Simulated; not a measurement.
# Ir2Eu4Si6, r2SCAN: a self-consistent calculation at fixed positions

Program: an electronic-structure code (development build), plane waves with its own PAW datasets. The cell is a known structure type with other elements put in, at an estimated volume. It was generated, and needn't be a real material.

## Input

Lengths are in Å, energies in eV and positions fractional. Keys for the starting density, mixing and convergence are left out.

```yaml
crystal:
  lattice:
    - [5.603508, 0.0, 0.0]
    - [-2.801754, 4.852785, 0.0]
    - [0.0, 0.0, 8.576322]
  atoms:
    - { symbol: Ir, position: [0.0, 0.0, 0.0] }
    - { symbol: Ir, position: [0.0, 0.0, 0.5] }
    - { symbol: Eu, position: [0.66667, 0.33333, 0.55235] }
    - { symbol: Eu, position: [0.33334, 0.66667, 0.05235] }
    - { symbol: Eu, position: [0.66667, 0.33333, 0.94765] }
    - { symbol: Eu, position: [0.33333, 0.66666, 0.44765] }
    - { symbol: Si, position: [0.3178, 0.1589, 0.25] }
    - { symbol: Si, position: [0.1589, 0.3178, 0.75] }
    - { symbol: Si, position: [0.8411, 0.1589, 0.25] }
    - { symbol: Si, position: [0.6822, 0.8411, 0.75] }
    - { symbol: Si, position: [0.8411, 0.6822, 0.25] }
    - { symbol: Si, position: [0.1589, 0.8411, 0.75] }
kpoints:
  mp_grid: { grid: [4, 4, 2], shift: [0.0, 0.0, 0.5] }
magnetization:
  spin_polarized: false
scf:
  occupations: { method: fermi_dirac }
  lower_state_search: standard
hamiltonian:
  pseudopotentials: { kind: paw }
  xc: r2scan
basis:
  ecutwfc: 500
```

## Result

- Free energy: -62830.8990 eV per cell, -5235.9082 eV per atom (its zero depends on the PAW datasets)
- Energy extrapolated to zero smearing: -62830.6419 eV per cell
- Valence electrons: 126
- k-points at the start of the run: 16 (the crystal's symmetry wasn't imposed)
- Spin: not polarised

Electrons near each atom are the smooth valence density's integral over a sphere (radii in Å: Ir 1.40, Eu 1.40, Si 1.40). The spheres may overlap, only waves up to 11 Å⁻¹ are summed, and the values aren't ionic charges.

| Atom | Electrons |
|---|---|
| Ir 1 | 16.02 |
| Ir 2 | 16.02 |
| Eu 3 | 14.81 |
| Eu 4 | 14.81 |
| Eu 5 | 14.81 |
| Eu 6 | 14.81 |
| Si 7 | 3.33 |
| Si 8 | 3.33 |
| Si 9 | 3.33 |
| Si 10 | 3.33 |
| Si 11 | 3.33 |
| Si 12 | 3.33 |

Long-wave Fourier components of the smooth valence density, as its integral over the cell times exp(-iG·r), in electrons:

| h k l | d, Å | Re | Im |
|---|---|---|---|
| 0 1 0 | 4.853 | 4.48 | 0.00 |
| 1 0 0 | 4.853 | 4.48 | 0.00 |
| 1 -1 0 | 4.853 | 4.48 | 0.00 |
| 0 0 2 | 4.288 | 52.3 | 0.00 |
| 0 1 1 | 4.223 | 10.5 | 0.00 |
| 0 1 -1 | 4.223 | -10.5 | 0.00 |
| 1 0 1 | 4.223 | -10.5 | 0.00 |
| 1 0 -1 | 4.223 | 10.5 | 0.00 |
| 1 -1 1 | 4.223 | 10.5 | 0.00 |
| 1 -1 -1 | 4.223 | -10.5 | 0.00 |
| 0 1 2 | 3.213 | 3.61 | 0.00 |
| 0 1 -2 | 3.213 | 3.61 | 0.00 |
| 1 0 2 | 3.213 | 3.60 | 0.00 |
| 1 0 -2 | 3.213 | 3.60 | 0.00 |

This state isn't known to be the ground state.
